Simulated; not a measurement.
# Nd2Co2SiC, PBE: a self-consistent calculation at fixed positions

Program: an electronic-structure code (development build), plane waves with its own PAW datasets. The cell is strained, with displaced atoms. It was generated, and needn't be a real material.

## Input

Lengths are in Å, energies in eV and positions fractional. Keys for the starting density, mixing and convergence are left out.

```yaml
crystal:
  lattice:
    - [-1.973527, 2.986718, 4.325192]
    - [3.924771, -0.052464, 0.025954]
    - [1.893157, 3.079968, -4.424931]
  atoms:
    - { symbol: Nd, position: [0.311704, 0.818804, 0.692662] }
    - { symbol: Nd, position: [0.695312, 0.185072, 0.317868] }
    - { symbol: Co, position: [0.78254, 0.517031, 0.781468] }
    - { symbol: Co, position: [0.208151, 0.525293, 0.186441] }
    - { symbol: Si, position: [0.001576, 0.000925, 0.011592] }
    - { symbol: C, position: [0.495446, 0.510647, 0.497074] }
kpoints:
  mp_grid: { grid: [4, 5, 4], shift: [0.0, 0.5, 0.5] }
magnetization:
  spin_polarized: false
scf:
  occupations: { method: fermi_dirac }
  lower_state_search: "off"
hamiltonian:
  pseudopotentials: { kind: paw }
  xc: pbe
basis:
  ecutwfc: 420
```

## Result

- Free energy: -25800.7967 eV per cell, -4300.1328 eV per atom (its zero depends on the PAW datasets)
- Energy extrapolated to zero smearing: -25800.2084 eV per cell
- Valence electrons: 70
- k-points at the start of the run: 40
- Spin: not polarised

Electrons near each atom are the smooth valence density's integral over a sphere (radii in Å: Nd 1.40, Co 1.39, Si 1.40, C 1.06). The spheres may overlap, only waves up to 11 Å⁻¹ are summed, and the values aren't ionic charges.

| Atom | Electrons |
|---|---|
| Nd 1 | 11.58 |
| Nd 2 | 11.60 |
| Co 3 | 17.35 |
| Co 4 | 17.30 |
| Si 5 | 3.57 |
| C 6 | 4.04 |

Long-wave Fourier components of the smooth valence density, as its integral over the cell times exp(-iG·r), in electrons:

| h k l | d, Å | Re | Im |
|---|---|---|---|
| 0 0 1 | 5.066 | 0.21 | 0.90 |
| 1 0 0 | 4.913 | -1.09 | 0.24 |
| 1 0 -1 | 4.386 | 21.0 | -2.08 |
| 0 1 0 | 3.599 | -21.8 | 3.78 |
| 1 -1 -1 | 3.565 | -23.1 | -1.65 |
| 1 -1 0 | 3.334 | -17.5 | -0.72 |
| 0 1 1 | 3.255 | -17.6 | 0.65 |
| 1 0 1 | 3.031 | -4.90 | -3.59 |
| 0 1 -1 | 2.692 | 3.21 | 1.78 |
| 1 0 -2 | 2.668 | 17.0 | -0.90 |
| 1 -1 -2 | 2.623 | 2.99 | 0.97 |
| 2 -1 -1 | 2.618 | 6.41 | -0.14 |
| 1 1 0 | 2.605 | 5.45 | 0.15 |
| 2 0 -1 | 2.600 | 12.2 | -0.33 |

This state isn't known to be the ground state.
